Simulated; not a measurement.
# CaO2H, PBE: a self-consistent calculation at fixed positions

Program: an electronic-structure code (development build), plane waves with its own PAW datasets. The cell is a crystal's, with a point defect. It was generated, and needn't be a real material.

## Input

Lengths are in Å, energies in eV and positions fractional. Keys for the starting density, mixing and convergence are left out.

```yaml
crystal:
  lattice:
    - [1.796932, 3.13951, 0.001826]
    - [-3.591264, -0.001507, 0.000403]
    - [-0.00055, 0.003199, 4.917638]
  atoms:
    - { symbol: Ca, position: [0.996678, 0.004385, 0.00563] }
    - { symbol: O, position: [0.664917, 0.333024, 0.744958] }
    - { symbol: O, position: [0.334082, 0.660605, 0.256397] }
    - { symbol: H, position: [0.649628, 0.328354, 0.548998] }
kpoints:
  mp_grid: { grid: [6, 6, 4], shift: [0.5, 0.0, 0.0] }
magnetization:
  spin_polarized: false
scf:
  occupations: { method: fermi_dirac }
  lower_state_search: "off"
hamiltonian:
  pseudopotentials: { kind: paw }
  xc: pbe
basis:
  ecutwfc: 420
```

## Result

- Free energy: -2968.6374 eV per cell, -742.1593 eV per atom (its zero depends on the PAW datasets)
- Energy extrapolated to zero smearing: -2968.5429 eV per cell
- Valence electrons: 23
- k-points at the start of the run: 72
- Spin: not polarised

Electrons near each atom are the smooth valence density's integral over a sphere (radii in Å: Ca 1.40, O 0.95, H 0.66). The spheres may overlap, only waves up to 11 Å⁻¹ are summed, and the values aren't ionic charges.

| Atom | Electrons |
|---|---|
| Ca 1 | 8.49 |
| O 2 | 5.77 |
| O 3 | 5.41 |
| H 4 | 1.05 |

Long-wave Fourier components of the smooth valence density, as its integral over the cell times exp(-iG·r), in electrons:

| h k l | d, Å | Re | Im |
|---|---|---|---|
| 0 0 1 | 4.918 | 6.51 | 0.01 |
| 1 0 0 | 3.139 | 0.84 | 0.56 |
| 1 -1 0 | 3.118 | 1.18 | -0.14 |
| 0 1 0 | 3.116 | 0.81 | -0.74 |
| 1 0 1 | 2.647 | -1.72 | -0.55 |
| 1 0 -1 | 2.644 | 12.6 | 0.12 |
| 1 -1 1 | 2.634 | 12.6 | 0.18 |
| 0 1 1 | 2.633 | 12.5 | 0.05 |
| 1 -1 -1 | 2.633 | -1.94 | 1.00 |
| 0 1 -1 | 2.631 | -1.72 | 0.36 |
| 0 0 2 | 2.459 | -2.65 | -0.55 |
| 1 0 2 | 1.937 | 6.63 | 0.07 |
| 1 0 -2 | 1.934 | 5.72 | 0.34 |
| 1 -1 2 | 1.931 | 5.56 | -0.18 |

This state isn't known to be the ground state.
